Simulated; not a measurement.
# P2Te7VCs, r2SCAN: a self-consistent calculation at fixed positions

Program: an electronic-structure code (development build), plane waves with its own PAW datasets. The cell is a known structure type with other elements put in, at an estimated volume. It was generated, and needn't be a real material.

## Input

Lengths are in Å, energies in eV and positions fractional. Keys for the starting density, mixing and convergence are left out.

```yaml
crystal:
  lattice:
    - [4.809517, 5.322063, 0.0]
    - [4.809517, -5.322063, 0.0]
    - [1.0694, 0.0, -7.448752]
  atoms:
    - { symbol: P, position: [0.9455, 0.6605, 0.5806] }
    - { symbol: P, position: [0.3395, 0.0545, 0.4194] }
    - { symbol: Te, position: [0.6826, 0.6338, 0.7743] }
    - { symbol: Te, position: [0.3662, 0.3174, 0.2257] }
    - { symbol: Te, position: [0.8561, 0.5295, 0.3352] }
    - { symbol: Te, position: [0.4705, 0.1439, 0.6648] }
    - { symbol: Te, position: [0.1842, 0.5564, 0.7199] }
    - { symbol: Te, position: [0.4436, 0.8158, 0.2801] }
    - { symbol: Te, position: [0.0068, 0.9932, 0.5] }
    - { symbol: V, position: [0.4975, 0.5025, 0.5] }
    - { symbol: Cs, position: [0.89532, 0.10468, 0.0] }
kpoints:
  mp_grid: { grid: [3, 3, 3], shift: [0.5, 0.5, 0.5] }
magnetization:
  spin_polarized: false
scf:
  occupations: { method: fermi_dirac }
  lower_state_search: "off"
hamiltonian:
  pseudopotentials: { kind: paw }
  xc: r2scan
basis:
  ecutwfc: 500
```

## Result

- Free energy: -59085.1144 eV per cell, -5371.3740 eV per atom (its zero depends on the PAW datasets)
- Energy extrapolated to zero smearing: -59085.0195 eV per cell
- Valence electrons: 144
- k-points at the start of the run: 10
- Spin: not polarised

Electrons near each atom are the smooth valence density's integral over a sphere (radii in Å: P 1.39, Te 1.40, V 1.40, Cs 1.40). The spheres may overlap, only waves up to 11 Å⁻¹ are summed, and the values aren't ionic charges.

| Atom | Electrons |
|---|---|
| P 1 | 5.36 |
| P 2 | 5.36 |
| Te 3 | 14.30 |
| Te 4 | 14.30 |
| Te 5 | 14.29 |
| Te 6 | 14.29 |
| Te 7 | 14.31 |
| Te 8 | 14.31 |
| Te 9 | 14.28 |
| V 10 | 12.02 |
| Cs 11 | 6.67 |

Long-wave Fourier components of the smooth valence density, as its integral over the cell times exp(-iG·r), in electrons:

| h k l | d, Å | Re | Im |
|---|---|---|---|
| 0 0 1 | 7.449 | -42.2 | 0.00 |
| 0 1 0 | 7.096 | -18.5 | 5.63 |
| 1 0 0 | 7.096 | -18.5 | -5.63 |
| 0 1 1 | 5.433 | -2.17 | -10.5 |
| 1 0 1 | 5.433 | -2.17 | 10.5 |
| 1 -1 0 | 5.322 | 18.6 | -14.1 |
| 0 1 -1 | 4.886 | 7.85 | -0.18 |
| 1 0 -1 | 4.886 | 7.85 | 0.18 |
| 1 1 0 | 4.761 | -7.21 | 0.00 |
| 1 -1 1 | 4.330 | -7.54 | 17.1 |
| 1 -1 -1 | 4.330 | -7.54 | 17.1 |
| 1 1 1 | 4.298 | -22.3 | 0.00 |
| 1 1 -1 | 3.775 | 10.1 | 0.00 |
| 0 0 2 | 3.724 | -25.1 | 0.00 |

This state isn't known to be the ground state.
